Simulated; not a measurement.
# Si4Eu2Au4, r2SCAN: a self-consistent calculation at fixed positions

Program: an electronic-structure code (development build), plane waves with its own PAW datasets. The cell is a slab in vacuum. It was generated, and needn't be a real material.

## Input

Lengths are in Å, energies in eV and positions fractional. Keys for the starting density, mixing and convergence are left out.

```yaml
crystal:
  lattice:
    - [4.431757, 0.0, 0.0]
    - [2.2148, 5.553797, 0.0]
    - [0.0, 0.0, 23.9113382]
  atoms:
    - { symbol: Si, position: [0.246238, 0.401889, 0.41715539] }
    - { symbol: Si, position: [0.075934, 0.736874, 0.5969805] }
    - { symbol: Si, position: [0.566148, 0.981719, 0.4530681] }
    - { symbol: Si, position: [0.291889, 0.316257, 0.63748519] }
    - { symbol: Eu, position: [0.950208, 0.08121, 0.3554799] }
    - { symbol: Eu, position: [0.813905, 0.340012, 0.52674596] }
    - { symbol: Au, position: [0.104312, 0.754138, 0.4875288] }
    - { symbol: Au, position: [0.999214, 0.085287, 0.64452011] }
    - { symbol: Au, position: [0.706009, 0.589261, 0.38845488] }
    - { symbol: Au, position: [0.597194, 0.939636, 0.58677058] }
kpoints:
  mp_grid: { grid: [5, 3, 1], shift: [0.0, 0.0, 0.0] }
magnetization:
  spin_polarized: false
scf:
  occupations: { method: fermi_dirac, width: 0.0785 }
  lower_state_search: standard
hamiltonian:
  pseudopotentials: { kind: paw }
  xc: r2scan
efield:
  axis: 3
  dipole_correction: true
basis:
  ecutwfc: 500
```

## Result

- Free energy: -72754.8762 eV per cell, -7275.4876 eV per atom (its zero depends on the PAW datasets)
- Energy extrapolated to zero smearing: -72754.7531 eV per cell
- Valence electrons: 126
- k-points at the start of the run: 8
- Spin: not polarised

Electrons near each atom are the smooth valence density's integral over a sphere (radii in Å: Si 1.40, Eu 1.40, Au 1.40). The spheres may overlap, only waves up to 11 Å⁻¹ are summed, and the values aren't ionic charges.

| Atom | Electrons |
|---|---|
| Si 1 | 3.39 |
| Si 2 | 4.23 |
| Si 3 | 3.26 |
| Si 4 | 3.46 |
| Eu 5 | 14.68 |
| Eu 6 | 14.61 |
| Au 7 | 17.96 |
| Au 8 | 18.16 |
| Au 9 | 17.96 |
| Au 10 | 18.25 |

Long-wave Fourier components of the smooth valence density, as its integral over the cell times exp(-iG·r), in electrons:

| h k l | d, Å | Re | Im |
|---|---|---|---|
| 0 0 1 | 23.911 | -101 | 2.74 |
| 0 0 2 | 11.956 | 42.3 | -4.49 |
| 0 0 3 | 7.970 | 11.2 | 5.37 |
| 0 0 4 | 5.978 | -31.0 | -6.35 |
| 0 1 0 | 5.554 | 19.3 | 3.33 |
| 0 1 1 | 5.410 | -4.51 | 9.64 |
| 0 1 -1 | 5.410 | -17.8 | -23.2 |
| 0 1 2 | 5.037 | -16.1 | -11.7 |
| 0 1 -2 | 5.037 | 3.06 | 38.2 |
| 0 0 5 | 4.782 | 15.9 | 7.69 |
| 0 1 3 | 4.557 | 27.8 | 6.95 |
| 0 1 -3 | 4.557 | 11.3 | -36.9 |
| 1 0 0 | 4.117 | 25.6 | 24.3 |
| 1 1 0 | 4.116 | 18.0 | -13.7 |

This state isn't known to be the ground state.
